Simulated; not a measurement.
# FeHo6Bi2, PBE: a self-consistent calculation at fixed positions

Program: an electronic-structure code (development build), plane waves with its own PAW datasets. The cell matches entry 1531866 of the Crystallography Open Database, at 0.992 times its volume per atom.

## Input

Lengths are in Å, energies in eV and positions fractional. Keys for the starting density, mixing and convergence are left out.

```yaml
crystal:
  lattice:
    - [8.19211245, 0.0, 0.0]
    - [-4.09605623, 7.09458084, 0.0]
    - [0.0, 0.0, 4.14942016]
  atoms:
    - { symbol: Fe, position: [0.0, 0.0, 0.5], spin: 4.0 }
    - { symbol: Ho, position: [0.235, 0.0, 0.0], spin: -4.0 }
    - { symbol: Ho, position: [0.765, 0.765, 0.0], spin: 4.0 }
    - { symbol: Ho, position: [0.0, 0.235, 0.0], spin: -4.0 }
    - { symbol: Ho, position: [0.601, 0.0, 0.5], spin: 4.0 }
    - { symbol: Ho, position: [0.399, 0.399, 0.5], spin: -4.0 }
    - { symbol: Ho, position: [0.0, 0.601, 0.5], spin: 4.0 }
    - { symbol: Bi, position: [0.3333, 0.6667, 0.0] }
    - { symbol: Bi, position: [0.6667, 0.3333, 0.0] }
kpoints:
  mp_grid: { grid: [3, 3, 4], shift: [0.0, 0.0, 0.0] }
magnetization:
  spin_polarized: true
scf:
  occupations: { method: fermi_dirac }
hamiltonian:
  pseudopotentials: { kind: paw }
  xc: pbe
basis:
  ecutwfc: 420
```

## Result

- Free energy: -97193.0165 eV per cell, -10799.2241 eV per atom (its zero depends on the PAW datasets)
- Energy extrapolated to zero smearing: -97192.6209 eV per cell
- Valence electrons: 172
- k-points at the start of the run: 19 (the crystal's symmetry wasn't imposed)
- Spin: collinear
- Total spin moment of the cell: about -0.1 μB

Electrons near each atom are the smooth valence density's integral over a sphere (radii in Å: Fe 1.40, Ho 1.40, Bi 1.40). The spheres may overlap, only waves up to 11 Å⁻¹ are summed, and the values aren't ionic charges. The spin moments are the program's own, from other spheres that don't overlap.

| Atom | Electrons | Spin moment, μB |
|---|---|---|
| Fe 1 | 15.60 | 1.37 |
| Ho 2 | 18.96 | -3.72 |
| Ho 3 | 18.95 | 3.56 |
| Ho 4 | 18.96 | -3.71 |
| Ho 5 | 18.89 | 3.44 |
| Ho 6 | 18.89 | -3.58 |
| Ho 7 | 18.89 | 3.43 |
| Bi 8 | 13.11 | -0.01 |
| Bi 9 | 13.11 | -0.01 |

Long-wave Fourier components of the smooth valence density, as its integral over the cell times exp(-iG·r), in electrons:

| h k l | d, Å | Re | Im |
|---|---|---|---|
| 0 1 0 | 7.095 | 12.9 | 0.00 |
| 1 -1 0 | 7.095 | 12.9 | 0.00 |
| 1 0 0 | 7.095 | 12.9 | 0.00 |
| 0 0 1 | 4.149 | 7.62 | 0.00 |
| 1 -2 0 | 4.096 | 0.29 | 5.47 |
| 1 1 0 | 4.096 | 0.30 | 5.48 |
| 2 -1 0 | 4.096 | 0.29 | -5.47 |
| 0 1 1 | 3.582 | 5.04 | 0.00 |
| 0 1 -1 | 3.582 | 5.04 | 0.00 |
| 1 -1 1 | 3.582 | 5.02 | 0.00 |
| 1 -1 -1 | 3.582 | 5.02 | 0.00 |
| 1 0 1 | 3.582 | 5.04 | 0.00 |
| 1 0 -1 | 3.582 | 5.05 | 0.00 |
| 0 2 0 | 3.547 | 12.6 | 0.00 |

A later search on this cell and these settings reached a state 8.3 meV per atom lower, so the state above isn't the ground state. An open f shell has many self-consistent states, and a run often ends in a higher one.
